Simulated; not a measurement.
# Sc2Au2Si2, r2SCAN: a self-consistent calculation at fixed positions

Program: an electronic-structure code (development build), plane waves with its own PAW datasets. The cell is a known structure type with other elements put in, at an estimated volume, with no exact symmetry. It was generated, and needn't be a real material.

## Input

Lengths are in Å, energies in eV and positions fractional. Keys for the starting density, mixing and convergence are left out.

```yaml
crystal:
  lattice:
    - [4.25782178, 0.05046555, 0.06306143]
    - [-2.08520616, 3.77997354, -0.0865688]
    - [0.10185381, -0.10264688, 6.65178696]
  atoms:
    - { symbol: Sc, position: [0.026437, 0.008351, 0.492187] }
    - { symbol: Au, position: [0.648147, 0.3141, 0.221333] }
    - { symbol: Au, position: [0.660863, 0.313699, 0.781794] }
    - { symbol: Sc, position: [0.003002, 0.978268, 0.005782] }
    - { symbol: Si, position: [0.341943, 0.707662, 0.301909] }
    - { symbol: Si, position: [0.342582, 0.664934, 0.702699] }
kpoints:
  mp_grid: { grid: [5, 5, 3], shift: [0.0, 0.5, 0.5] }
magnetization:
  spin_polarized: false
scf:
  occupations: { method: methfessel_paxton, width: 0.1337 }
  lower_state_search: "off"
hamiltonian:
  pseudopotentials: { kind: paw }
  xc: r2scan
basis:
  ecutwfc: 500
```

## Result

- Free energy: -31890.7034 eV per cell, -5315.1172 eV per atom (its zero depends on the PAW datasets)
- Energy extrapolated to zero smearing: -31890.7046 eV per cell
- Valence electrons: 68
- k-points at the start of the run: 38
- Spin: not polarised

Electrons near each atom are the smooth valence density's integral over a sphere (radii in Å: Sc 1.40, Au 1.40, Si 1.40). The spheres may overlap, only waves up to 11 Å⁻¹ are summed, and the values aren't ionic charges.

| Atom | Electrons |
|---|---|
| Sc 1 | 9.59 |
| Au 2 | 18.13 |
| Au 3 | 18.09 |
| Sc 4 | 9.47 |
| Si 5 | 3.56 |
| Si 6 | 3.46 |

Long-wave Fourier components of the smooth valence density, as the integral over the cell of the density times exp(-iG·r), in electrons:

| h k l | d, Å | Re | Im |
|---|---|---|---|
| 0 0 1 | 6.647 | 4.54 | -0.85 |
| 0 1 0 | 3.803 | 2.62 | -21.8 |
| 1 0 0 | 3.752 | -2.81 | 18.5 |
| 1 -1 0 | 3.676 | -2.11 | -22.2 |
| 0 1 -1 | 3.345 | -1.77 | -3.11 |
| 0 0 2 | 3.324 | -12.3 | 0.72 |
| 1 0 1 | 3.285 | -2.74 | 5.94 |
| 1 -1 1 | 3.275 | -3.01 | -6.08 |
| 0 1 1 | 3.259 | -1.49 | -4.77 |
| 1 0 -1 | 3.251 | -1.55 | 5.38 |
| 1 -1 -1 | 3.162 | -1.24 | -3.68 |
| 0 1 -2 | 2.541 | 17.8 | 16.4 |
| 1 -1 2 | 2.518 | 20.9 | 12.7 |
| 1 0 2 | 2.503 | 20.7 | -14.9 |

This state isn't known to be the ground state.
